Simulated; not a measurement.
# F6TlCs3, a composed functional: a self-consistent calculation at fixed positions

Program: an electronic-structure code (development build), plane waves with its own PAW datasets. The cell is strained, with displaced atoms. It was generated, and needn't be a real material.

## Input

Lengths are in Å, energies in eV and positions fractional. Keys for the starting density, mixing and convergence are left out.

```yaml
crystal:
  lattice:
    - [-0.011403, 6.701744, -0.066774]
    - [6.738487, -0.011403, -0.017044]
    - [3.375641, 3.392571, -4.81909]
  atoms:
    - { symbol: F, position: [0.994579, 0.275127, 0.003026] }
    - { symbol: F, position: [0.288841, 0.004329, 0.997766] }
    - { symbol: F, position: [0.999366, 0.7074, 0.015734] }
    - { symbol: F, position: [0.695434, 0.014219, 0.013705] }
    - { symbol: Tl, position: [0.026279, 0.0092, 0.984029] }
    - { symbol: F, position: [0.192606, 0.195517, 0.594926] }
    - { symbol: F, position: [0.778532, 0.807535, 0.442653] }
    - { symbol: Cs, position: [0.503797, 0.496917, 0.998245] }
    - { symbol: Cs, position: [0.757017, 0.269191, 0.496091] }
    - { symbol: Cs, position: [0.233101, 0.745895, 0.503404] }
kpoints:
  mp_grid: { grid: [4, 4, 4], shift: [0.5, 0.5, 0.5] }
magnetization:
  spin_polarized: false
scf:
  occupations: { method: fermi_dirac }
  lower_state_search: "off"
hamiltonian:
  pseudopotentials: { kind: paw }
  xc: { exchange: rpw86, correlation: pbe }
basis:
  ecutwfc: 420
```

## Result

- Free energy: -33597.4662 eV per cell, -3359.7466 eV per atom (its zero depends on the PAW datasets)
- Energy extrapolated to zero smearing: -33597.4662 eV per cell
- Valence electrons: 82
- k-points at the start of the run: 32
- Spin: not polarised

Electrons near each atom are the smooth valence density's integral over a sphere (radii in Å: F 0.96, Tl 1.40, Cs 1.40). The spheres may overlap, only waves up to 11 Å⁻¹ are summed, and the values aren't ionic charges.

| Atom | Electrons |
|---|---|
| F 1 | 6.82 |
| F 2 | 6.86 |
| F 3 | 6.78 |
| F 4 | 6.72 |
| Tl 5 | 12.63 |
| F 6 | 6.81 |
| F 7 | 6.70 |
| Cs 8 | 6.67 |
| Cs 9 | 6.70 |
| Cs 10 | 6.70 |

Long-wave Fourier components of the smooth valence density, as its integral over the cell times exp(-iG·r), in electrons:

| h k l | d, Å | Re | Im |
|---|---|---|---|
| 1 0 1 | 5.538 | 16.2 | -1.24 |
| 0 1 1 | 5.520 | 17.3 | -1.30 |
| 0 1 0 | 5.493 | 18.3 | -1.60 |
| 1 0 0 | 5.435 | 17.9 | -0.98 |
| 0 0 1 | 4.776 | 18.4 | 1.09 |
| 1 -1 0 | 4.760 | 9.74 | -1.12 |
| 1 1 1 | 4.743 | 12.0 | -1.30 |
| 1 1 2 | 3.396 | 4.55 | 1.73 |
| 1 -1 1 | 3.389 | 2.53 | 0.65 |
| 0 2 1 | 3.369 | 30.8 | -4.50 |
| 1 -1 -1 | 3.354 | 1.38 | -4.13 |
| 2 0 1 | 3.350 | 31.8 | -1.54 |
| 1 1 0 | 3.336 | 3.36 | -2.63 |
| 1 0 2 | 2.898 | 5.89 | 0.24 |

This state isn't known to be the ground state.
